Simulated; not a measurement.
# Hg2Pr2Cs2Se6, PBE: a self-consistent calculation at fixed positions

Program: an electronic-structure code (development build), plane waves with its own PAW datasets. The cell is strained, with displaced atoms. It was generated, and needn't be a real material.

## Input

Lengths are in Å, energies in eV and positions fractional. Keys for the starting density, mixing and convergence are left out.

```yaml
crystal:
  lattice:
    - [4.081583, -0.047714, 0.095295]
    - [2.127344, -8.248114, 0.143736]
    - [-0.24697, 0.137281, -11.462211]
  atoms:
    - { symbol: Hg, position: [0.454798, 0.092828, 0.742076] }
    - { symbol: Hg, position: [0.561243, 0.911982, 0.247029] }
    - { symbol: Pr, position: [0.000953, 0.993815, 0.996406] }
    - { symbol: Pr, position: [0.003355, 0.006591, 0.500036] }
    - { symbol: Cs, position: [0.760616, 0.505038, 0.743151] }
    - { symbol: Cs, position: [0.276489, 0.484173, 0.250184] }
    - { symbol: Se, position: [0.363524, 0.251264, 0.954326] }
    - { symbol: Se, position: [0.637174, 0.75526, 0.4534] }
    - { symbol: Se, position: [0.6204, 0.753456, 0.043648] }
    - { symbol: Se, position: [0.36274, 0.252978, 0.541509] }
    - { symbol: Se, position: [0.069168, 0.872305, 0.747944] }
    - { symbol: Se, position: [0.942927, 0.117396, 0.24903] }
kpoints:
  mp_grid: { grid: [5, 3, 2], shift: [0.0, 0.5, 0.0] }
magnetization:
  spin_polarized: false
scf:
  occupations: { method: fermi_dirac }
  lower_state_search: "off"
hamiltonian:
  pseudopotentials: { kind: paw }
  xc: pbe
basis:
  ecutwfc: 420
```

## Result

- Free energy: -85665.2290 eV per cell, -7138.7691 eV per atom (its zero depends on the PAW datasets)
- Energy extrapolated to zero smearing: -85664.7034 eV per cell
- Valence electrons: 180
- k-points at the start of the run: 16
- Spin: not polarised

Electrons near each atom are the smooth valence density's integral over a sphere (radii in Å: Hg 1.40, Pr 1.40, Cs 1.40, Se 1.40). The spheres may overlap, only waves up to 11 Å⁻¹ are summed, and the values aren't ionic charges.

| Atom | Electrons |
|---|---|
| Hg 1 | 18.60 |
| Hg 2 | 18.66 |
| Pr 3 | 10.39 |
| Pr 4 | 10.40 |
| Cs 5 | 6.69 |
| Cs 6 | 6.68 |
| Se 7 | 14.99 |
| Se 8 | 15.01 |
| Se 9 | 15.05 |
| Se 10 | 15.04 |
| Se 11 | 15.02 |
| Se 12 | 15.08 |

Long-wave Fourier components of the smooth valence density, as its integral over the cell times exp(-iG·r), in electrons:

| h k l | d, Å | Re | Im |
|---|---|---|---|
| 0 0 1 | 11.451 | -1.09 | -0.04 |
| 0 1 0 | 8.221 | 61.1 | -0.31 |
| 0 1 -1 | 6.752 | -14.4 | 2.56 |
| 0 1 1 | 6.607 | 13.9 | 0.36 |
| 0 0 2 | 5.726 | -7.27 | -1.89 |
| 0 1 -2 | 4.750 | -17.6 | 1.04 |
| 0 1 2 | 4.649 | -18.2 | -1.39 |
| 0 2 0 | 4.111 | -12.7 | 2.37 |
| 1 1 0 | 3.978 | -28.2 | 1.39 |
| 1 0 0 | 3.938 | -24.1 | -0.50 |
| 0 2 -1 | 3.897 | -3.44 | 3.36 |
| 0 2 1 | 3.841 | 2.66 | -0.57 |
| 0 0 3 | 3.817 | 2.01 | 0.20 |
| 1 1 -1 | 3.816 | 17.5 | -0.71 |

This state isn't known to be the ground state.
